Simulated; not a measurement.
# Pd4Si2Zr3, PBE: a self-consistent calculation at fixed positions

Program: an electronic-structure code (development build), plane waves with its own PAW datasets. The cell is a known structure type with other elements put in, then strained and with its atoms displaced. It was generated, and needn't be a real material.

## Input

Lengths are in Å, energies in eV and positions fractional. Keys for the starting density, mixing and convergence are left out.

```yaml
crystal:
  lattice:
    - [3.188866, 5.484497, 0.031868]
    - [-3.30943, 5.554104, 0.015852]
    - [0.010004, 0.017209, 4.027418]
  atoms:
    - { symbol: Pd, position: [0.989327, 0.021292, 0.471221] }
    - { symbol: Pd, position: [0.248282, 0.753551, 0.983306] }
    - { symbol: Pd, position: [0.737208, 0.012301, 0.990016] }
    - { symbol: Pd, position: [0.009432, 0.232053, 0.982446] }
    - { symbol: Si, position: [0.290705, 0.335717, 0.994851] }
    - { symbol: Si, position: [0.636766, 0.689483, 0.035927] }
    - { symbol: Zr, position: [0.570945, 0.432857, 0.488743] }
    - { symbol: Zr, position: [0.420413, 0.990723, 0.478038] }
    - { symbol: Zr, position: [0.974836, 0.607443, 0.466735] }
kpoints:
  mp_grid: { grid: [3, 3, 5], shift: [0.5, 0.0, 0.5] }
magnetization:
  spin_polarized: false
scf:
  occupations: { method: fermi_dirac }
  lower_state_search: "off"
hamiltonian:
  pseudopotentials: { kind: paw }
  xc: pbe
basis:
  ecutwfc: 420
```

## Result

- Free energy: -41720.0349 eV per cell, -4635.5594 eV per atom (its zero depends on the PAW datasets)
- Energy extrapolated to zero smearing: -41719.9128 eV per cell
- Valence electrons: 116
- k-points at the start of the run: 23
- Spin: not polarised

Electrons near each atom are the smooth valence density's integral over a sphere (radii in Å: Pd 1.40, Si 1.40, Zr 1.40). The spheres may overlap, only waves up to 11 Å⁻¹ are summed, and the values aren't ionic charges.

| Atom | Electrons |
|---|---|
| Pd 1 | 17.82 |
| Pd 2 | 17.65 |
| Pd 3 | 17.60 |
| Pd 4 | 17.76 |
| Si 5 | 3.88 |
| Si 6 | 3.98 |
| Zr 7 | 10.05 |
| Zr 8 | 10.20 |
| Zr 9 | 10.09 |

Long-wave Fourier components of the smooth valence density, as its integral over the cell times exp(-iG·r), in electrons:

| h k l | d, Å | Re | Im |
|---|---|---|---|
| 0 1 0 | 5.653 | 24.3 | -0.39 |
| 1 0 0 | 5.547 | 20.2 | 0.52 |
| 1 1 0 | 5.518 | 22.0 | -2.27 |
| 0 0 1 | 4.027 | 8.71 | -2.35 |
| 0 1 1 | 3.280 | 6.04 | -1.45 |
| 0 1 -1 | 3.280 | 4.23 | -0.32 |
| 1 0 1 | 3.272 | 4.28 | -3.40 |
| 1 1 1 | 3.267 | 3.97 | 1.74 |
| 1 -1 0 | 3.248 | -3.40 | 14.9 |
| 1 0 -1 | 3.245 | 2.17 | -1.73 |
| 1 1 -1 | 3.240 | 3.38 | 0.20 |
| 1 2 0 | 3.231 | -4.83 | 8.15 |
| 2 1 0 | 3.172 | -6.05 | -13.8 |
| 0 2 0 | 2.826 | 8.86 | -7.07 |

This state isn't known to be the ground state.
